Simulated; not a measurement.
# Ag5Ba2LaS6, a composed functional: a self-consistent calculation at fixed positions

Program: an electronic-structure code (development build), plane waves with its own PAW datasets. The cell is a known structure type with other elements put in, at an estimated volume, with no exact symmetry. It was generated, and needn't be a real material.

## Input

Lengths are in Å, energies in eV and positions fractional. Keys for the starting density, mixing and convergence are left out.

```yaml
crystal:
  lattice:
    - [0.03561982, 4.18116124, -0.01083018]
    - [7.08991212, -2.03200443, -0.06423835]
    - [1.07285339, 0.03653294, -11.3118251]
  atoms:
    - { symbol: Ag, position: [0.014337, 0.058103, 0.753957] }
    - { symbol: Ag, position: [0.970285, 0.952714, 0.247084] }
    - { symbol: Ag, position: [0.983417, 0.012742, 0.994838] }
    - { symbol: Ba, position: [0.241238, 0.520863, 0.303417] }
    - { symbol: Ba, position: [0.787832, 0.459473, 0.705047] }
    - { symbol: La, position: [0.500385, 0.004911, 0.488376] }
    - { symbol: S, position: [0.170908, 0.346944, 0.897946] }
    - { symbol: S, position: [0.839664, 0.674879, 0.093601] }
    - { symbol: S, position: [0.114898, 0.272689, 0.544617] }
    - { symbol: S, position: [0.870997, 0.732621, 0.44019] }
    - { symbol: Ag, position: [0.364402, 0.686018, 0.980064] }
    - { symbol: Ag, position: [0.700375, 0.288967, 0.052939] }
    - { symbol: S, position: [0.41834, 0.815496, 0.743436] }
    - { symbol: S, position: [0.597484, 0.168345, 0.262864] }
kpoints:
  mp_grid: { grid: [5, 3, 2], shift: [0.0, 0.0, 0.0] }
magnetization:
  spin_polarized: false
scf:
  occupations: { method: cold, width: 0.0536 }
  lower_state_search: "off"
hamiltonian:
  pseudopotentials: { kind: paw }
  xc:
    exchange: { pbe: { weight: 1.0, kappa: 0.627, mu: 0.268 } }
    correlation: { pbe: { weight: 1.0, beta: 0.0329 } }
basis:
  ecutwfc: 420
```

## Result

- Free energy: -62013.4514 eV per cell, -4429.5322 eV per atom (its zero depends on the PAW datasets)
- Energy extrapolated to zero smearing: -62013.4514 eV per cell
- Valence electrons: 162
- k-points at the start of the run: 16
- Spin: not polarised

Electrons near each atom are the smooth valence density's integral over a sphere (radii in Å: Ag 1.40, Ba 1.40, La 1.40, S 1.32). The spheres may overlap, only waves up to 11 Å⁻¹ are summed, and the values aren't ionic charges.

| Atom | Electrons |
|---|---|
| Ag 1 | 18.01 |
| Ag 2 | 18.08 |
| Ag 3 | 18.07 |
| Ba 4 | 7.38 |
| Ba 5 | 7.39 |
| La 6 | 8.20 |
| S 7 | 5.36 |
| S 8 | 5.41 |
| S 9 | 5.40 |
| S 10 | 5.41 |
| Ag 11 | 18.10 |
| Ag 12 | 18.04 |
| S 13 | 5.26 |
| S 14 | 5.43 |

Long-wave Fourier components of the smooth valence density, as the integral over the cell of the density times exp(-iG·r), in electrons:

| h k l | d, Å | Re | Im |
|---|---|---|---|
| 0 0 1 | 11.301 | 37.0 | -3.90 |
| 0 1 0 | 7.069 | 30.7 | -3.94 |
| 0 1 1 | 6.295 | 5.67 | -1.06 |
| 0 1 -1 | 5.731 | -5.24 | 0.39 |
| 0 0 2 | 5.650 | 10.3 | -1.81 |
| 0 1 2 | 4.656 | -24.1 | 4.04 |
| 0 1 -2 | 4.205 | -2.46 | -0.17 |
| 1 0 0 | 4.027 | 28.6 | 6.30 |
| 1 -1 0 | 3.991 | 17.1 | 12.2 |
| 1 0 1 | 3.835 | 14.8 | 5.57 |
| 1 -1 -1 | 3.793 | 13.1 | 5.66 |
| 0 0 3 | 3.767 | 31.5 | -8.15 |
| 1 0 -1 | 3.753 | -5.17 | 1.99 |
| 1 -1 1 | 3.735 | -8.11 | 10.1 |

This state isn't known to be the ground state.
